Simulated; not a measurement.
# Dy6CoSn, r2SCAN: a self-consistent calculation at fixed positions

Program: an electronic-structure code (development build), plane waves with its own PAW datasets. The cell is a known structure type with other elements put in, at an estimated volume. It was generated, and needn't be a real material.

## Input

Lengths are in Å, energies in eV and positions fractional. Keys for the starting density, mixing and convergence are left out.

```yaml
crystal:
  lattice:
    - [6.550947, 0.0, 0.0]
    - [-3.275474, 5.673289, 0.0]
    - [0.0, -3.782188, 5.838565]
  atoms:
    - { symbol: Dy, position: [0.421, 0.23, 0.249] }
    - { symbol: Dy, position: [0.019, 0.44, 0.249] }
    - { symbol: Dy, position: [0.809, 0.828, 0.249] }
    - { symbol: Dy, position: [0.579, 0.77, 0.751] }
    - { symbol: Dy, position: [0.981, 0.56, 0.751] }
    - { symbol: Dy, position: [0.191, 0.172, 0.751] }
    - { symbol: Co, position: [0.5, 0.0, 0.5] }
    - { symbol: Sn, position: [0.0, 0.0, 0.0] }
kpoints:
  mp_grid: { grid: [4, 4, 3], shift: [0.0, 0.5, 0.0] }
magnetization:
  spin_polarized: false
scf:
  occupations: { method: fermi_dirac }
  lower_state_search: standard
hamiltonian:
  pseudopotentials: { kind: paw }
  xc: r2scan
basis:
  ecutwfc: 500
```

## Result

- Free energy: -74842.9828 eV per cell, -9355.3729 eV per atom (its zero depends on the PAW datasets)
- Energy extrapolated to zero smearing: -74842.1520 eV per cell
- Valence electrons: 151
- k-points at the start of the run: 24
- Spin: not polarised

Electrons near each atom are the smooth valence density's integral over a sphere (radii in Å: Dy 1.40, Co 1.39, Sn 1.40). The spheres may overlap, only waves up to 11 Å⁻¹ are summed, and the values aren't ionic charges.

| Atom | Electrons |
|---|---|
| Dy 1 | 18.02 |
| Dy 2 | 18.02 |
| Dy 3 | 18.02 |
| Dy 4 | 18.02 |
| Dy 5 | 18.02 |
| Dy 6 | 18.02 |
| Co 7 | 16.29 |
| Sn 8 | 13.49 |

Long-wave Fourier components of the smooth valence density, as its integral over the cell times exp(-iG·r), in electrons:

| h k l | d, Å | Re | Im |
|---|---|---|---|
| 0 0 1 | 5.839 | -3.11 | 0.00 |
| 0 1 -1 | 5.397 | 12.3 | 0.00 |
| 1 0 0 | 5.397 | 12.3 | 0.00 |
| 1 -1 0 | 5.397 | 12.3 | 0.00 |
| 0 1 0 | 4.761 | 15.5 | 0.00 |
| 1 0 -1 | 4.761 | 15.5 | 0.00 |
| 1 -1 1 | 4.761 | 15.5 | 0.00 |
| 0 1 -2 | 3.466 | 32.1 | 0.00 |
| 1 0 1 | 3.466 | 32.1 | 0.00 |
| 1 -1 -1 | 3.466 | 32.1 | 0.00 |
| 1 -2 1 | 3.276 | -13.4 | 0.00 |
| 1 1 -1 | 3.276 | -13.4 | 0.00 |
| 2 -1 0 | 3.276 | -13.4 | 0.00 |
| 0 1 1 | 2.981 | -16.3 | 0.00 |

This state isn't known to be the ground state.
